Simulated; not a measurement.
# O2B, PBE: a self-consistent calculation at fixed positions

Program: an electronic-structure code (development build), plane waves with its own PAW datasets. The system is an isolated atom, molecule or cluster in a periodic box.

## Input

Lengths are in Å, energies in eV and positions fractional. Keys for the starting density, mixing and convergence are left out.

```yaml
crystal:
  lattice:
    - [14.681157, 0.0, 0.0]
    - [0.0, 14.681157, 0.0]
    - [0.0, 0.0, 14.681157]
  atoms:
    - { symbol: O, position: [0.5, 0.5, 0.5] }
    - { symbol: B, position: [0.551810911, 0.570982406, 0.478304178] }
    - { symbol: O, position: [0.639995885, 0.558597004, 0.453201251] }
kpoints:
  mp_grid: { grid: [1, 1, 1], shift: [0.0, 0.0, 0.0] }
magnetization:
  spin_polarized: false
scf:
  occupations: { method: fermi_dirac, width: 0.0835 }
  lower_state_search: "off"
hamiltonian:
  pseudopotentials: { kind: paw }
  xc: pbe
total_charge: 1
basis:
  ecutwfc: 420
```

## Result

- Free energy: -1275.6996 eV per cell, -425.2332 eV per atom (its zero depends on the PAW datasets)
- Energy extrapolated to zero smearing: -1275.5965 eV per cell
- Valence electrons: 14
- k-points at the start of the run: 1
- Spin: not polarised

Electrons near each atom are the smooth valence density's integral over a sphere (radii in Å: O 0.95, B 1.15). The spheres may overlap, only waves up to 11 Å⁻¹ are summed, and the values aren't ionic charges.

| Atom | Electrons |
|---|---|
| O 1 | 5.42 |
| B 2 | 4.22 |
| O 3 | 5.38 |

Long-wave Fourier components of the smooth valence density, as its integral over the cell times exp(-iG·r), in electrons:

| h k l | d, Å | Re | Im |
|---|---|---|---|
| 0 0 1 | 14.681 | -13.5 | -1.98 |
| 0 1 0 | 14.681 | -13.2 | 2.95 |
| 1 0 0 | 14.681 | -11.5 | 5.19 |
| 0 1 1 | 10.381 | 13.4 | -0.99 |
| 0 1 -1 | 10.381 | 12.0 | -4.60 |
| 1 0 1 | 10.381 | 12.5 | -3.58 |
| 1 0 -1 | 10.381 | 9.80 | -6.23 |
| 1 1 0 | 10.381 | 9.08 | -6.85 |
| 1 -1 0 | 10.381 | 12.8 | -2.65 |
| 1 1 1 | 8.476 | -10.6 | 5.76 |
| 1 1 -1 | 8.476 | -7.09 | 7.21 |
| 1 -1 1 | 8.476 | -13.1 | 0.79 |
| 1 -1 -1 | 8.476 | -11.6 | 4.20 |
| 0 0 2 | 7.341 | 12.1 | 3.61 |

This state isn't known to be the ground state.
